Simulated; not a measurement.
# Pr4Si6Ag2B, PBE: a self-consistent calculation at fixed positions

Program: an electronic-structure code (development build), plane waves with its own PAW datasets. The cell is a crystal's, with a point defect. It was generated, and needn't be a real material.

## Input

Lengths are in Å, energies in eV and positions fractional. Keys for the starting density, mixing and convergence are left out.

```yaml
crystal:
  lattice:
    - [-4.413904, 7.427278, 0.069101]
    - [4.338267, -0.002187, 4.514899]
    - [4.260032, 7.338371, 0.071599]
  atoms:
    - { symbol: Pr, position: [0.243293, 0.520962, 0.745014] }
    - { symbol: Pr, position: [0.747548, 0.495956, 0.232016] }
    - { symbol: Pr, position: [0.246994, 0.501586, 0.254262] }
    - { symbol: Pr, position: [0.771244, 0.523907, 0.733922] }
    - { symbol: Si, position: [0.869594, 0.042194, 0.296227] }
    - { symbol: Si, position: [0.175251, 0.013903, 0.67856] }
    - { symbol: Si, position: [0.694709, 0.019428, 0.13636] }
    - { symbol: Si, position: [0.321478, 0.018554, 0.834025] }
    - { symbol: Si, position: [0.154987, 0.987666, 0.155657] }
    - { symbol: Si, position: [0.805391, 0.980242, 0.857078] }
    - { symbol: Ag, position: [0.632345, 0.003084, 0.701336] }
    - { symbol: Ag, position: [0.338567, 0.996584, 0.335894] }
    - { symbol: B, position: [0.082313, 0.994396, 0.56822] }
kpoints:
  mp_grid: { grid: [3, 4, 3], shift: [0.0, 0.0, 0.0] }
magnetization:
  spin_polarized: false
scf:
  occupations: { method: fermi_dirac }
  lower_state_search: "off"
hamiltonian:
  pseudopotentials: { kind: paw }
  xc: pbe
basis:
  ecutwfc: 420
```

## Result

- Free energy: -46888.5364 eV per cell, -3606.8105 eV per atom (its zero depends on the PAW datasets)
- Energy extrapolated to zero smearing: -46887.5934 eV per cell
- Valence electrons: 117
- k-points at the start of the run: 19
- Spin: not polarised

Electrons near each atom are the smooth valence density's integral over a sphere (radii in Å: Pr 1.40, Si 1.40, Ag 1.40, B 1.15). The spheres may overlap, only waves up to 11 Å⁻¹ are summed, and the values aren't ionic charges.

| Atom | Electrons |
|---|---|
| Pr 1 | 10.36 |
| Pr 2 | 10.36 |
| Pr 3 | 10.38 |
| Pr 4 | 10.42 |
| Si 5 | 3.26 |
| Si 6 | 4.28 |
| Si 7 | 3.43 |
| Si 8 | 3.59 |
| Si 9 | 3.38 |
| Si 10 | 3.47 |
| Ag 11 | 18.24 |
| Ag 12 | 18.31 |
| B 13 | 3.48 |

Long-wave Fourier components of the smooth valence density, as its integral over the cell times exp(-iG·r), in electrons:

| h k l | d, Å | Re | Im |
|---|---|---|---|
| 1 0 1 | 7.381 | -14.5 | 4.96 |
| 1 0 0 | 5.815 | -12.6 | -3.17 |
| 1 -1 0 | 5.764 | -17.2 | -3.31 |
| 0 1 1 | 5.757 | -13.8 | 2.79 |
| 0 0 1 | 5.699 | -11.8 | 2.67 |
| 0 1 0 | 4.513 | 13.0 | 1.53 |
| 1 -1 -1 | 4.336 | 22.7 | 7.46 |
| 2 0 1 | 3.920 | 23.5 | 2.45 |
| 1 1 1 | 3.883 | -13.9 | -1.20 |
| 2 -1 1 | 3.871 | 24.3 | 2.79 |
| 1 1 2 | 3.864 | 23.9 | -6.26 |
| 1 -1 1 | 3.818 | -11.8 | 1.27 |
| 1 0 2 | 3.815 | 27.5 | -5.64 |
| 2 -1 0 | 3.773 | 16.8 | -2.16 |

This state isn't known to be the ground state.
